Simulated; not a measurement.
# Cl2H2Ca2, r2SCAN: a self-consistent calculation at fixed positions

Program: an electronic-structure code (development build), plane waves with its own PAW datasets. The cell is a slab in vacuum. It was generated, and needn't be a real material.

## Input

Lengths are in Å, energies in eV and positions fractional. Keys for the starting density, mixing and convergence are left out.

```yaml
crystal:
  lattice:
    - [3.855601, 0.0, 0.0]
    - [0.001505, 6.857303, 0.0]
    - [0.0, 0.0, 19.07001681]
  atoms:
    - { symbol: Cl, position: [0.269749, 0.34263, 0.45466853] }
    - { symbol: Cl, position: [0.747478, 0.641324, 0.55069329] }
    - { symbol: H, position: [0.766801, 0.982799, 0.45083426] }
    - { symbol: H, position: [0.249667, 0.024136, 0.55427412] }
    - { symbol: Ca, position: [0.251568, 0.810484, 0.44572588] }
    - { symbol: Ca, position: [0.756032, 0.211389, 0.55119324] }
kpoints:
  mp_grid: { grid: [5, 3, 1], shift: [0.0, 0.0, 0.0] }
magnetization:
  spin_polarized: false
scf:
  occupations: { method: gaussian, width: 0.0723 }
  lower_state_search: "off"
hamiltonian:
  pseudopotentials: { kind: paw }
  xc: r2scan
efield:
  axis: 3
  dipole_correction: true
  amplitude: 0.276
basis:
  ecutwfc: 500
```

## Result

- Free energy: -5849.8854 eV per cell, -974.9809 eV per atom (its zero depends on the PAW datasets)
- Energy extrapolated to zero smearing: -5849.8854 eV per cell
- Valence electrons: 36
- k-points at the start of the run: 8
- Spin: not polarised

Electrons near each atom are the smooth valence density's integral over a sphere (radii in Å: Cl 1.28, H 0.66, Ca 1.40). The spheres may overlap, only waves up to 11 Å⁻¹ are summed, and the values aren't ionic charges.

| Atom | Electrons |
|---|---|
| Cl 1 | 6.24 |
| Cl 2 | 6.21 |
| H 3 | 0.65 |
| H 4 | 0.64 |
| Ca 5 | 8.28 |
| Ca 6 | 8.32 |

Long-wave Fourier components of the smooth valence density, as the integral over the cell of the density times exp(-iG·r), in electrons:

| h k l | d, Å | Re | Im |
|---|---|---|---|
| 0 0 1 | 19.070 | -33.6 | 0.07 |
| 0 0 2 | 9.535 | 27.2 | -0.12 |
| 0 1 0 | 6.857 | -0.17 | -0.79 |
| 0 1 1 | 6.453 | 2.11 | 0.21 |
| 0 1 -1 | 6.453 | -1.74 | 1.46 |
| 0 0 3 | 6.357 | -18.1 | 0.15 |
| 0 1 2 | 5.567 | -3.86 | 0.17 |
| 0 1 -2 | 5.567 | 3.37 | -2.06 |
| 0 0 4 | 4.768 | 8.22 | -0.14 |
| 0 1 3 | 4.662 | 5.23 | -0.31 |
| 0 1 -3 | 4.662 | -4.51 | 2.43 |
| 0 1 4 | 3.914 | -6.07 | 0.26 |
| 0 1 -4 | 3.914 | 4.95 | -2.49 |
| 1 0 0 | 3.856 | -0.37 | 0.04 |

This state isn't known to be the ground state.
